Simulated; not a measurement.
# Rh3TaSe2Ge2Hf2, r2SCAN: a self-consistent calculation at fixed positions

Program: an electronic-structure code (development build), plane waves with its own PAW datasets. The cell is a stack of two films. It was generated, and needn't be a real material.

## Input

Lengths are in Å, energies in eV and positions fractional. Keys for the starting density, mixing and convergence are left out.

```yaml
crystal:
  lattice:
    - [3.696269, -0.000552, 0.008126]
    - [0.000552, -3.694179, 0.00496]
    - [0.027106, -0.016545, 12.387945]
  atoms:
    - { symbol: Rh, position: [0.644731, 0.571906, 0.244458], spin: 1.0 }
    - { symbol: Rh, position: [0.152887, 0.581999, 0.08287], spin: 1.0 }
    - { symbol: Rh, position: [0.136748, 0.081422, 0.238922], spin: 1.0 }
    - { symbol: Ta, position: [0.642559, 0.088439, 0.077292] }
    - { symbol: Se, position: [0.368555, 0.608231, 0.648775] }
    - { symbol: Se, position: [0.873623, 0.103758, 0.50629] }
    - { symbol: Ge, position: [0.898959, 0.609227, 0.894522] }
    - { symbol: Ge, position: [0.36363, 0.106872, 0.89074] }
    - { symbol: Hf, position: [0.37152, 0.59327, 0.436545] }
    - { symbol: Hf, position: [0.857144, 0.092524, 0.723165] }
kpoints:
  mp_grid: { grid: [5, 5, 2], shift: [0.0, 0.0, 0.0] }
magnetization:
  spin_polarized: true
scf:
  occupations: { method: cold, width: 0.1805 }
hamiltonian:
  pseudopotentials: { kind: paw }
  xc: r2scan
basis:
  ecutwfc: 500
```

## Result

- Free energy: -80223.2931 eV per cell, -8022.3293 eV per atom (its zero depends on the PAW datasets)
- Energy extrapolated to zero smearing: -80223.2896 eV per cell
- Valence electrons: 176
- k-points at the start of the run: 26
- Spin: collinear, with every site's spin moment under 0.01 μB

Electrons near each atom are the smooth valence density's integral over a sphere (radii in Å: Rh 1.40, Ta 1.40, Se 1.40, Ge 1.40, Hf 1.40). The spheres may overlap, only waves up to 11 Å⁻¹ are summed, and the values aren't ionic charges.

| Atom | Electrons |
|---|---|
| Rh 1 | 16.53 |
| Rh 2 | 16.73 |
| Rh 3 | 16.47 |
| Ta 4 | 11.39 |
| Se 5 | 15.37 |
| Se 6 | 15.36 |
| Ge 7 | 13.30 |
| Ge 8 | 13.37 |
| Hf 9 | 23.96 |
| Hf 10 | 24.01 |

Long-wave Fourier components of the smooth valence density, as its integral over the cell times exp(-iG·r), in electrons:

| h k l | d, Å | Re | Im |
|---|---|---|---|
| 0 0 1 | 12.388 | -4.00 | -1.76 |
| 0 0 2 | 6.194 | -6.45 | -6.52 |
| 0 0 3 | 4.129 | -11.0 | -6.97 |
| 1 0 0 | 3.696 | 3.06 | -4.37 |
| 0 1 0 | 3.694 | -3.91 | 1.66 |
| 1 0 1 | 3.546 | -3.90 | 12.0 |
| 0 1 1 | 3.543 | 14.2 | 13.9 |
| 1 0 -1 | 3.538 | 23.8 | -7.84 |
| 0 1 -1 | 3.538 | -4.09 | -21.3 |
| 1 0 2 | 3.180 | -3.80 | -21.0 |
| 0 1 2 | 3.176 | -17.6 | 3.97 |
| 0 1 -2 | 3.169 | -11.8 | 13.9 |
| 1 0 -2 | 3.168 | -12.2 | -6.89 |
| 0 0 4 | 3.097 | 11.0 | 30.2 |

This state isn't known to be the ground state.
